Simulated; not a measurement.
# EuBeH3, PBE: a self-consistent calculation at fixed positions

Program: an electronic-structure code (development build), plane waves with its own PAW datasets. The cell is a known structure type with other elements put in, then strained and with its atoms displaced. It was generated, and needn't be a real material.

## Input

Lengths are in Å, energies in eV and positions fractional. Keys for the starting density, mixing and convergence are left out.

```yaml
crystal:
  lattice:
    - [3.529733, -0.069257, 0.038349]
    - [-0.069257, 3.657468, 0.065542]
    - [0.038349, 0.065542, 3.583868]
  atoms:
    - { symbol: Eu, position: [0.501479, 0.50763, 0.50481] }
    - { symbol: Be, position: [0.005844, 0.003414, 0.006506] }
    - { symbol: H, position: [0.995115, 0.002535, 0.502295] }
    - { symbol: H, position: [0.501129, 0.996292, 0.008407] }
    - { symbol: H, position: [0.014505, 0.505452, 0.986334] }
kpoints:
  mp_grid: { grid: [5, 5, 5], shift: [0.5, 0.5, 0.0] }
magnetization:
  spin_polarized: true
scf:
  occupations: { method: fermi_dirac }
hamiltonian:
  pseudopotentials: { kind: paw }
  xc: pbe
basis:
  ecutwfc: 420
```

## Result

- Free energy: -8907.5709 eV per cell, -1781.5142 eV per atom (its zero depends on the PAW datasets)
- Energy extrapolated to zero smearing: -8907.5330 eV per cell
- Valence electrons: 22
- k-points at the start of the run: 63
- Spin: collinear
- Total spin moment of the cell: about 7.3 μB

Electrons near each atom are the smooth valence density's integral over a sphere (radii in Å: Eu 1.40, Be 1.31, H 0.66). The spheres may overlap, only waves up to 11 Å⁻¹ are summed, and the values aren't ionic charges. The spin moments are the program's own, from other spheres that don't overlap.

| Atom | Electrons | Spin moment, μB |
|---|---|---|
| Eu 1 | 14.93 | 6.57 |
| Be 2 | 1.95 | 0.01 |
| H 3 | 0.65 | -0.01 |
| H 4 | 0.65 | -0.01 |
| H 5 | 0.65 | -0.01 |

Long-wave Fourier components of the smooth valence density, as its integral over the cell times exp(-iG·r), in electrons:

| h k l | d, Å | Re | Im |
|---|---|---|---|
| 0 1 0 | 3.654 | -9.69 | 0.56 |
| 0 0 1 | 3.581 | -9.59 | 0.34 |
| 1 0 0 | 3.527 | -9.48 | 0.03 |
| 0 1 1 | 2.606 | 8.20 | -0.72 |
| 1 -1 0 | 2.589 | 8.14 | 0.40 |
| 1 0 1 | 2.542 | 7.95 | -0.33 |
| 0 1 -1 | 2.512 | 7.81 | -0.01 |
| 1 1 0 | 2.489 | 7.70 | -0.40 |
| 1 0 -1 | 2.485 | 7.69 | 0.01 |
| 1 -1 -1 | 2.108 | -7.82 | -0.41 |
| 1 -1 1 | 2.089 | -7.75 | -0.05 |
| 1 1 1 | 2.085 | -7.71 | 0.58 |
| 1 1 -1 | 2.006 | -7.35 | 0.21 |
| 0 2 0 | 1.827 | 6.17 | -0.50 |

This state isn't known to be the ground state.
